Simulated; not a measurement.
# In4Tb2Sn, PBE +U: a self-consistent calculation at fixed positions

Program: an electronic-structure code (development build), plane waves with its own PAW datasets. The cell is a known structure type with other elements put in, at an estimated volume. It was generated, and needn't be a real material.

## Input

Lengths are in Å, energies in eV and positions fractional. Keys for the starting density, mixing and convergence are left out.

```yaml
crystal:
  lattice:
    - [0.0, 4.64935049, 0.0]
    - [4.64935049, 0.0, 0.0]
    - [2.32467524, 2.32467524, -7.21530344]
  atoms:
    - { symbol: In, position: [0.153, 0.153, 0.694], spin: 0.0 }
    - { symbol: In, position: [0.847, 0.847, 0.306], spin: 0.0 }
    - { symbol: Tb, position: [0.353, 0.353, 0.294], spin: 6.0 }
    - { symbol: Tb, position: [0.647, 0.647, 0.706], spin: -6.0 }
    - { symbol: In, position: [0.0, 0.5, 0.0], spin: 0.0 }
    - { symbol: In, position: [0.5, 0.0, 0.0], spin: 0.0 }
    - { symbol: Sn, position: [0.0, 0.0, 0.0], spin: 0.0 }
kpoints:
  mp_grid: { grid: [4, 4, 3], shift: [0.5, 0.5, 0.5] }
magnetization:
  spin_polarized: true
scf:
  occupations: { method: gaussian, width: 0.0405 }
hamiltonian:
  pseudopotentials: { kind: paw }
  xc: pbe
  hubbard:
    projectors: all-electron-ortho-atomic
    sites: [{ species: Tb, l: f, u_eff: 4.53 }]
basis:
  ecutwfc: 420
```

## Result

- Free energy: -48290.6504 eV per cell, -6898.6643 eV per atom (its zero depends on the PAW datasets)
- Energy extrapolated to zero smearing: -48290.6502 eV per cell
- Valence electrons: 104
- k-points at the start of the run: 16
- Spin: collinear
- Total spin moment of the cell: about 0.0 μB

Electrons near each atom are the smooth valence density's integral over a sphere (radii in Å: In 1.40, Tb 1.40, Sn 1.40). The spheres may overlap, only waves up to 11 Å⁻¹ are summed, and the values aren't ionic charges. The spin moments are the program's own, from other spheres that don't overlap.

| Atom | Electrons | Spin moment, μB |
|---|---|---|
| In 1 | 11.99 | 0.00 |
| In 2 | 11.99 | 0.00 |
| Tb 3 | 16.75 | 6.10 |
| Tb 4 | 16.75 | -6.10 |
| In 5 | 12.17 | 0.00 |
| In 6 | 12.17 | 0.00 |
| Sn 7 | 13.88 | 0.00 |

Long-wave Fourier components of the smooth valence density, as its integral over the cell times exp(-iG·r), in electrons:

| h k l | d, Å | Re | Im |
|---|---|---|---|
| 0 0 1 | 7.215 | 18.4 | 0.00 |
| 0 1 0 | 4.425 | 4.30 | 0.00 |
| 0 1 1 | 4.425 | 4.30 | 0.00 |
| 1 0 0 | 4.425 | 4.30 | 0.00 |
| 1 0 1 | 4.425 | 4.30 | 0.00 |
| 0 0 2 | 3.608 | -8.44 | 0.00 |
| 0 1 2 | 3.343 | 15.9 | 0.00 |
| 0 1 -1 | 3.343 | 15.9 | 0.00 |
| 1 0 2 | 3.343 | 15.9 | 0.00 |
| 1 0 -1 | 3.343 | 15.9 | 0.00 |
| 1 1 1 | 3.288 | 33.3 | 0.00 |
| 1 -1 0 | 3.288 | 33.3 | 0.00 |
| 1 1 0 | 2.992 | -18.3 | 0.00 |
| 1 1 2 | 2.992 | -18.3 | 0.00 |

This state isn't known to be the ground state. An open f shell has many self-consistent states, and a run often ends in a higher one.
